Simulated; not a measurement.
# Ga2CaAl2, r2SCAN0: a self-consistent calculation at fixed positions

Program: an electronic-structure code (development build), plane waves with its own PAW datasets. The cell is strained, with displaced atoms. It was generated, and needn't be a real material.

## Input

Lengths are in Å, energies in eV and positions fractional. Keys for the starting density, mixing and convergence are left out.

```yaml
crystal:
  lattice:
    - [0.017747, 4.179592, 0.04148]
    - [4.169163, 0.017747, 0.014825]
    - [2.07437, 2.045269, -5.458108]
  atoms:
    - { symbol: Ga, position: [0.396049, 0.388593, 0.225418] }
    - { symbol: Ga, position: [0.630256, 0.607231, 0.772777] }
    - { symbol: Ca, position: [0.00367, 0.993372, 0.998235] }
    - { symbol: Al, position: [0.73301, 0.248351, 0.490984] }
    - { symbol: Al, position: [0.253365, 0.736619, 0.502289] }
kpoints:
  mp_grid: { grid: [3, 3, 2], shift: [0, 0, 0] }
magnetization:
  spin_polarized: false
scf:
  occupations: { method: fermi_dirac }
hamiltonian:
  pseudopotentials: { kind: paw }
  xc: r2scan0
basis:
  ecutwfc: 500
```

## Result

The hybrid ran on the mesh above. Its free energy and density were then corrected to a 5×5×4 mesh, by adding the change that an r2SCAN run showed between the two meshes.

- Free energy: -10482.0029 eV per cell, -2096.4006 eV per atom (its zero depends on the PAW datasets)
- Valence electrons: 42
- k-points at the start of the run: 10
- Spin: not polarised

Electrons near each atom are the smooth valence density's integral over a sphere (radii in Å: Ga 1.40, Ca 1.40, Al 1.40). The spheres may overlap, only waves up to 11 Å⁻¹ are summed, and the values aren't ionic charges.

| Atom | Electrons |
|---|---|
| Ga 1 | 12.37 |
| Ga 2 | 12.33 |
| Ca 3 | 8.43 |
| Al 4 | 2.22 |
| Al 5 | 2.23 |

Long-wave Fourier components of the smooth valence density, as the integral over the cell of the density times exp(-iG·r), in electrons:

| h k l | d, Å | Re | Im |
|---|---|---|---|
| 0 0 1 | 5.485 | 7.70 | 0.03 |
| 1 0 0 | 3.931 | -8.76 | 1.11 |
| 0 1 0 | 3.906 | -9.40 | 0.07 |
| 0 1 1 | 3.888 | -8.64 | 0.07 |
| 1 0 1 | 3.880 | -9.02 | 1.17 |
| 1 1 1 | 2.964 | 22.6 | -1.13 |
| 1 -1 0 | 2.939 | 22.4 | -2.08 |
| 1 0 -1 | 2.779 | 15.0 | -1.05 |
| 0 1 -1 | 2.759 | 14.2 | 0.23 |
| 0 0 2 | 2.743 | -10.9 | -0.05 |
| 0 1 2 | 2.740 | 14.8 | 0.56 |
| 1 0 2 | 2.726 | 13.9 | -0.66 |
| 1 1 0 | 2.628 | 7.83 | -0.03 |
| 1 -1 -1 | 2.600 | 6.88 | -0.54 |

This state isn't known to be the ground state.
